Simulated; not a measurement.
# SnBa2O4, HSE06: a self-consistent calculation at fixed positions

Program: an electronic-structure code (development build), plane waves with its own PAW datasets. The cell is strained, with displaced atoms. It was generated, and needn't be a real material.

## Input

Lengths are in Å, energies in eV and positions fractional. Keys for the starting density, mixing and convergence are left out.

```yaml
crystal:
  lattice:
    - [-0.077462, 4.147829, -0.013152]
    - [4.254121, -0.077462, 0.049631]
    - [2.008595, 2.056313, -6.670183]
  atoms:
    - { symbol: Sn, position: [0.994188, 0.98127, 0.006271] }
    - { symbol: Ba, position: [0.304445, 0.356459, 0.297837] }
    - { symbol: Ba, position: [0.667109, 0.630829, 0.745174] }
    - { symbol: O, position: [0.011881, 0.476126, 0.986631] }
    - { symbol: O, position: [0.542309, 0.00426, 0.974239] }
    - { symbol: O, position: [0.159593, 0.197462, 0.67136] }
    - { symbol: O, position: [0.84471, 0.863625, 0.308207] }
kpoints:
  mp_grid: { grid: [3, 3, 2], shift: [0, 0, 0] }
magnetization:
  spin_polarized: false
scf:
  occupations: { method: fermi_dirac }
hamiltonian:
  pseudopotentials: { kind: paw }
  xc: hse06
basis:
  ecutwfc: 420
```

## Result

The hybrid ran on the mesh above. Its free energy and density were then corrected to a 5×5×3 mesh, by adding the change that a PBE run showed between the two meshes.

- Free energy: -20211.4799 eV per cell, -2887.3543 eV per atom (its zero depends on the PAW datasets)
- Valence electrons: 58
- k-points at the start of the run: 10
- Spin: not polarised

Electrons near each atom are the smooth valence density's integral over a sphere (radii in Å: Sn 1.40, Ba 1.40, O 0.95). The spheres may overlap, only waves up to 11 Å⁻¹ are summed, and the values aren't ionic charges.

| Atom | Electrons |
|---|---|
| Sn 1 | 12.63 |
| Ba 2 | 7.38 |
| Ba 3 | 7.44 |
| O 4 | 5.75 |
| O 5 | 5.79 |
| O 6 | 5.62 |
| O 7 | 5.66 |

Long-wave Fourier components of the smooth valence density, as the integral over the cell of the density times exp(-iG·r), in electrons:

| h k l | d, Å | Re | Im |
|---|---|---|---|
| 0 0 1 | 6.687 | 16.2 | 1.06 |
| 0 1 0 | 4.079 | 8.12 | -1.06 |
| 0 1 1 | 4.024 | 9.24 | 0.11 |
| 1 0 1 | 3.966 | 6.78 | 1.23 |
| 1 0 0 | 3.953 | 11.3 | 0.89 |
| 0 0 2 | 3.344 | 4.08 | 2.85 |
| 0 1 -1 | 3.113 | 5.19 | 3.61 |
| 1 0 2 | 3.045 | 3.73 | -2.14 |
| 0 1 2 | 3.041 | 4.95 | -0.60 |
| 1 0 -1 | 3.027 | 5.92 | 4.05 |
| 1 -1 0 | 3.024 | 14.9 | 3.44 |
| 1 1 1 | 2.915 | 14.2 | -0.52 |
| 1 -1 1 | 2.777 | -4.52 | -0.97 |
| 1 -1 -1 | 2.734 | -6.15 | 1.89 |

This state isn't known to be the ground state.
